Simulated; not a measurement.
# S6Ba2Ag2Er2, PBE: a self-consistent calculation at fixed positions

Program: an electronic-structure code (development build), plane waves with its own PAW datasets. The cell is strained, with displaced atoms. It was generated, and needn't be a real material.

## Input

Lengths are in Å, energies in eV and positions fractional. Keys for the starting density, mixing and convergence are left out.

```yaml
crystal:
  lattice:
    - [-0.00092, 4.033525, -0.002859]
    - [8.675905, -2.018751, -0.077157]
    - [2.023673, 0.005453, -8.324371]
  atoms:
    - { symbol: S, position: [0.521677, 0.015614, 0.471917] }
    - { symbol: S, position: [0.70507, 0.345743, 0.674291] }
    - { symbol: S, position: [0.288635, 0.631555, 0.305232] }
    - { symbol: S, position: [0.998099, 0.013944, 0.994374] }
    - { symbol: S, position: [0.300054, 0.65528, 0.859233] }
    - { symbol: S, position: [0.731312, 0.354839, 0.111128] }
    - { symbol: Ba, position: [0.144292, 0.288093, 0.441011] }
    - { symbol: Ba, position: [0.811374, 0.716842, 0.562717] }
    - { symbol: Ag, position: [0.507437, 0.019528, 0.781618] }
    - { symbol: Ag, position: [0.523776, 0.960441, 0.216984] }
    - { symbol: Er, position: [0.15041, 0.338776, 0.902041] }
    - { symbol: Er, position: [0.839053, 0.680901, 0.072043] }
kpoints:
  mp_grid: { grid: [5, 2, 2], shift: [0.5, 0.5, 0.5] }
magnetization:
  spin_polarized: false
scf:
  occupations: { method: fermi_dirac }
  lower_state_search: "off"
hamiltonian:
  pseudopotentials: { kind: paw }
  xc: pbe
basis:
  ecutwfc: 420
```

## Result

- Free energy: -56682.0668 eV per cell, -4723.5056 eV per atom (its zero depends on the PAW datasets)
- Energy extrapolated to zero smearing: -56681.4534 eV per cell
- Valence electrons: 138
- k-points at the start of the run: 10
- Spin: not polarised

Electrons near each atom are the smooth valence density's integral over a sphere (radii in Å: S 1.32, Ba 1.40, Ag 1.40, Er 1.40). The spheres may overlap, only waves up to 11 Å⁻¹ are summed, and the values aren't ionic charges.

| Atom | Electrons |
|---|---|
| S 1 | 5.40 |
| S 2 | 5.41 |
| S 3 | 5.37 |
| S 4 | 5.32 |
| S 5 | 5.39 |
| S 6 | 5.36 |
| Ba 7 | 7.43 |
| Ba 8 | 7.38 |
| Ag 9 | 17.91 |
| Ag 10 | 18.03 |
| Er 11 | 20.02 |
| Er 12 | 19.94 |

Long-wave Fourier components of the smooth valence density, as the integral over the cell of the density times exp(-iG·r), in electrons:

| h k l | d, Å | Re | Im |
|---|---|---|---|
| 0 1 0 | 8.411 | 9.54 | 2.13 |
| 0 0 1 | 8.306 | 30.0 | 2.71 |
| 0 1 1 | 6.802 | 11.8 | 1.05 |
| 0 1 -1 | 5.297 | -26.3 | 5.06 |
| 0 2 0 | 4.206 | 3.16 | 4.63 |
| 0 2 1 | 4.188 | -6.40 | 1.27 |
| 0 0 2 | 4.153 | -1.33 | 3.26 |
| 0 1 2 | 4.149 | -0.63 | -0.47 |
| 1 -1 0 | 3.923 | -15.2 | 8.36 |
| 1 0 0 | 3.922 | -9.14 | 4.91 |
| 1 0 1 | 3.629 | 22.8 | 2.63 |
| 1 -1 -1 | 3.626 | 10.8 | 0.77 |
| 1 -1 1 | 3.473 | 2.07 | -0.22 |
| 1 0 -1 | 3.469 | 1.29 | 0.15 |

This state isn't known to be the ground state. Spin polarisation was switched off, and a magnetic state may lie much lower.
